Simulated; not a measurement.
# NPr, PBE: a self-consistent calculation at fixed positions

Program: an electronic-structure code (development build), plane waves with its own PAW datasets. The cell matches entry 1538272 of the Crystallography Open Database, at 1.006 times its volume per atom.

## Input

Lengths are in Å, energies in eV and positions fractional. Keys for the starting density, mixing and convergence are left out.

```yaml
crystal:
  lattice:
    - [0.0, 2.562171, 2.562171]
    - [2.562171, 0.0, 2.562171]
    - [2.562171, 2.562171, 0.0]
  atoms:
    - { symbol: "N", position: [0.5, 0.5, 0.5] }
    - { symbol: Pr, position: [0.0, 0.0, 0.0] }
kpoints:
  mp_grid: { grid: [6, 6, 6], shift: [0.0, 0.0, 0.0] }
magnetization:
  spin_polarized: false
scf:
  occupations: { method: fermi_dirac }
  lower_state_search: "off"
hamiltonian:
  pseudopotentials: { kind: paw }
  xc: pbe
basis:
  ecutwfc: 420
```

## Result

- Free energy: -7321.0548 eV per cell, -3660.5274 eV per atom (its zero depends on the PAW datasets)
- Energy extrapolated to zero smearing: -7320.8934 eV per cell
- Valence electrons: 18
- k-points at the start of the run: 16
- Spin: not polarised

Electrons near each atom are the smooth valence density's integral over a sphere (radii in Å: N 1.02, Pr 1.40). The spheres may overlap, only waves up to 11 Å⁻¹ are summed, and the values aren't ionic charges.

| Atom | Electrons |
|---|---|
| N 1 | 4.73 |
| Pr 2 | 10.46 |

Long-wave Fourier components of the smooth valence density, as its integral over the cell times exp(-iG·r), in electrons:

| h k l | d, Å | Re | Im |
|---|---|---|---|
| 0 0 1 | 2.958 | 2.03 | 0.00 |
| 0 1 0 | 2.958 | 2.03 | 0.00 |
| 1 0 0 | 2.958 | 2.03 | 0.00 |
| 1 1 1 | 2.958 | 2.03 | 0.00 |
| 0 1 1 | 2.562 | 7.27 | 0.00 |
| 1 0 1 | 2.562 | 7.27 | 0.00 |
| 1 1 0 | 2.562 | 7.27 | 0.00 |
| 0 1 -1 | 1.812 | 3.27 | 0.00 |
| 1 0 -1 | 1.812 | 3.27 | 0.00 |
| 1 1 2 | 1.812 | 3.27 | 0.00 |
| 1 2 1 | 1.812 | 3.27 | 0.00 |
| 1 -1 0 | 1.812 | 3.27 | 0.00 |
| 2 1 1 | 1.812 | 3.27 | 0.00 |
| 0 1 2 | 1.545 | -0.39 | 0.00 |

This state isn't known to be the ground state.
